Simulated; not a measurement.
# GaHSnBa, PBE0: a self-consistent calculation at fixed positions

Program: an electronic-structure code (development build), plane waves with its own PAW datasets. The cell is strained, with displaced atoms. It was generated, and needn't be a real material.

## Input

Lengths are in Å, energies in eV and positions fractional. Keys for the starting density, mixing and convergence are left out.

```yaml
crystal:
  lattice:
    - [4.527347, -0.003021, 0.142298]
    - [-2.26629, 3.969097, -0.035845]
    - [0.168155, 0.048172, 5.523847]
  atoms:
    - { symbol: Ga, position: [0.671624, 0.299905, 0.523183] }
    - { symbol: H, position: [0.678392, 0.349201, 0.897584] }
    - { symbol: Sn, position: [0.324461, 0.637339, 0.459245] }
    - { symbol: Ba, position: [0.985831, 0.019123, 0.980788] }
kpoints:
  mp_grid: { grid: [3, 3, 2], shift: [0, 0, 0] }
magnetization:
  spin_polarized: false
scf:
  occupations: { method: fermi_dirac }
hamiltonian:
  pseudopotentials: { kind: paw }
  xc: pbe0
basis:
  ecutwfc: 420
```

## Result

The hybrid ran on the mesh above. Its free energy and density were then corrected to a 5×5×3 mesh, by adding the change that a PBE run showed between the two meshes.

- Free energy: -15782.2544 eV per cell, -3945.5636 eV per atom (its zero depends on the PAW datasets)
- Valence electrons: 38
- k-points at the start of the run: 10
- Spin: not polarised

Electrons near each atom are the smooth valence density's integral over a sphere (radii in Å: Ga 1.40, H 0.66, Sn 1.40, Ba 1.40). The spheres may overlap, only waves up to 11 Å⁻¹ are summed, and the values aren't ionic charges.

| Atom | Electrons |
|---|---|
| Ga 1 | 11.96 |
| H 2 | 0.63 |
| Sn 3 | 12.38 |
| Ba 4 | 7.35 |

Long-wave Fourier components of the smooth valence density, as its integral over the cell times exp(-iG·r), in electrons:

| h k l | d, Å | Re | Im |
|---|---|---|---|
| 0 0 1 | 5.515 | -15.0 | 0.09 |
| 0 1 0 | 3.967 | -5.21 | -3.49 |
| 1 -1 0 | 3.932 | -6.44 | 2.12 |
| 1 0 0 | 3.924 | -4.79 | 1.35 |
| 1 0 1 | 3.296 | 8.27 | 0.94 |
| 1 -1 1 | 3.272 | 16.7 | -0.70 |
| 0 1 1 | 3.248 | 15.3 | 2.71 |
| 0 1 -1 | 3.194 | 8.21 | 0.32 |
| 1 -1 -1 | 3.135 | 9.46 | -0.86 |
| 1 0 -1 | 3.107 | 14.8 | -0.49 |
| 0 0 2 | 2.758 | 17.8 | 2.55 |
| 1 0 2 | 2.326 | -0.12 | 1.90 |
| 1 -1 2 | 2.307 | -9.54 | 0.34 |
| 1 -2 0 | 2.285 | 14.8 | -4.58 |

This state isn't known to be the ground state.
